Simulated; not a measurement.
# GaK3N, PBE: a self-consistent calculation at fixed positions

Program: an electronic-structure code (development build), plane waves with its own PAW datasets. The cell is a known structure type with other elements put in, at an estimated volume. It was generated, and needn't be a real material.

## Input

Lengths are in Å, energies in eV and positions fractional. Keys for the starting density, mixing and convergence are left out.

```yaml
crystal:
  lattice:
    - [4.967084, 0.0, 0.0]
    - [0.0, 4.967084, 0.0]
    - [0.0, 0.0, 4.967084]
  atoms:
    - { symbol: Ga, position: [0.0, 0.0, 0.0] }
    - { symbol: K, position: [0.0, 0.5, 0.5] }
    - { symbol: K, position: [0.5, 0.0, 0.5] }
    - { symbol: K, position: [0.5, 0.5, 0.0] }
    - { symbol: "N", position: [0.5, 0.5, 0.5] }
kpoints:
  mp_grid: { grid: [4, 4, 4], shift: [0.5, 0.5, 0.5] }
magnetization:
  spin_polarized: false
scf:
  occupations: { method: fermi_dirac }
  lower_state_search: "off"
hamiltonian:
  pseudopotentials: { kind: paw }
  xc: pbe
basis:
  ecutwfc: 420
```

## Result

- Free energy: -8776.2338 eV per cell, -1755.2468 eV per atom (its zero depends on the PAW datasets)
- Energy extrapolated to zero smearing: -8776.0863 eV per cell
- Valence electrons: 45
- k-points at the start of the run: 4
- Spin: not polarised

Electrons near each atom are the smooth valence density's integral over a sphere (radii in Å: Ga 1.40, K 1.40, N 1.02). The spheres may overlap, only waves up to 11 Å⁻¹ are summed, and the values aren't ionic charges.

| Atom | Electrons |
|---|---|
| Ga 1 | 11.70 |
| K 2 | 8.00 |
| K 3 | 8.00 |
| K 4 | 8.00 |
| N 5 | 4.58 |

Long-wave Fourier components of the smooth valence density, as its integral over the cell times exp(-iG·r), in electrons:

| h k l | d, Å | Re | Im |
|---|---|---|---|
| 0 0 1 | 4.967 | -0.54 | 0.00 |
| 0 1 0 | 4.967 | -0.54 | 0.00 |
| 1 0 0 | 4.967 | -0.54 | 0.00 |
| 0 1 1 | 3.512 | 8.03 | 0.00 |
| 0 1 -1 | 3.512 | 8.03 | 0.00 |
| 1 0 1 | 3.512 | 8.03 | 0.00 |
| 1 0 -1 | 3.512 | 8.03 | 0.00 |
| 1 1 0 | 3.512 | 8.03 | 0.00 |
| 1 -1 0 | 3.512 | 8.03 | 0.00 |
| 1 1 1 | 2.868 | 20.0 | 0.00 |
| 1 1 -1 | 2.868 | 20.0 | 0.00 |
| 1 -1 1 | 2.868 | 20.0 | 0.00 |
| 1 -1 -1 | 2.868 | 20.0 | 0.00 |
| 0 0 2 | 2.483 | 23.3 | 0.00 |

This state isn't known to be the ground state.
